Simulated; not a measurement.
# F6VNa, PBE: a self-consistent calculation at fixed positions

Program: an electronic-structure code (development build), plane waves with its own PAW datasets. The cell is a known structure type with other elements put in, at an estimated volume. It was generated, and needn't be a real material.

## Input

Lengths are in Å, energies in eV and positions fractional. Keys for the starting density, mixing and convergence are left out.

```yaml
crystal:
  lattice:
    - [0.0, 4.128986, 4.128986]
    - [4.128986, 0.0, 4.128986]
    - [4.128986, 4.128986, 0.0]
  atoms:
    - { symbol: F, position: [0.788, 0.212, 0.212] }
    - { symbol: F, position: [0.212, 0.788, 0.212] }
    - { symbol: F, position: [0.212, 0.788, 0.788] }
    - { symbol: F, position: [0.788, 0.212, 0.788] }
    - { symbol: F, position: [0.212, 0.212, 0.788] }
    - { symbol: F, position: [0.788, 0.788, 0.212] }
    - { symbol: V, position: [0.0, 0.0, 0.0] }
    - { symbol: Na, position: [0.5, 0.5, 0.5] }
kpoints:
  mp_grid: { grid: [4, 4, 4], shift: [0.0, 0.0, 0.0] }
magnetization:
  spin_polarized: false
scf:
  occupations: { method: fermi_dirac }
  lower_state_search: "off"
hamiltonian:
  pseudopotentials: { kind: paw }
  xc: pbe
basis:
  ecutwfc: 420
```

## Result

- Free energy: -9254.8265 eV per cell, -1156.8533 eV per atom (its zero depends on the PAW datasets)
- Energy extrapolated to zero smearing: -9254.8265 eV per cell
- Valence electrons: 64
- k-points at the start of the run: 8
- Spin: not polarised

Electrons near each atom are the smooth valence density's integral over a sphere (radii in Å: F 0.96, V 1.40, Na 1.40). The spheres may overlap, only waves up to 11 Å⁻¹ are summed, and the values aren't ionic charges.

| Atom | Electrons |
|---|---|
| F 1 | 6.73 |
| F 2 | 6.73 |
| F 3 | 6.73 |
| F 4 | 6.73 |
| F 5 | 6.73 |
| F 6 | 6.73 |
| V 7 | 15.42 |
| Na 8 | 8.24 |

Long-wave Fourier components of the smooth valence density, as the integral over the cell of the density times exp(-iG·r), in electrons:

| h k l | d, Å | Re | Im |
|---|---|---|---|
| 0 0 1 | 4.768 | 11.6 | 0.00 |
| 0 1 0 | 4.768 | 11.6 | 0.00 |
| 1 0 0 | 4.768 | 11.6 | 0.00 |
| 1 1 1 | 4.768 | 11.6 | 0.00 |
| 0 1 1 | 4.129 | 30.7 | 0.00 |
| 1 0 1 | 4.129 | 30.7 | 0.00 |
| 1 1 0 | 4.129 | 30.7 | 0.00 |
| 0 1 -1 | 2.920 | 6.10 | 0.00 |
| 1 0 -1 | 2.920 | 6.10 | 0.00 |
| 1 1 2 | 2.920 | 6.10 | 0.00 |
| 1 2 1 | 2.920 | 6.10 | 0.00 |
| 1 -1 0 | 2.920 | 6.10 | 0.00 |
| 2 1 1 | 2.920 | 6.10 | 0.00 |
| 0 1 2 | 2.490 | -0.95 | 0.00 |

This state isn't known to be the ground state.
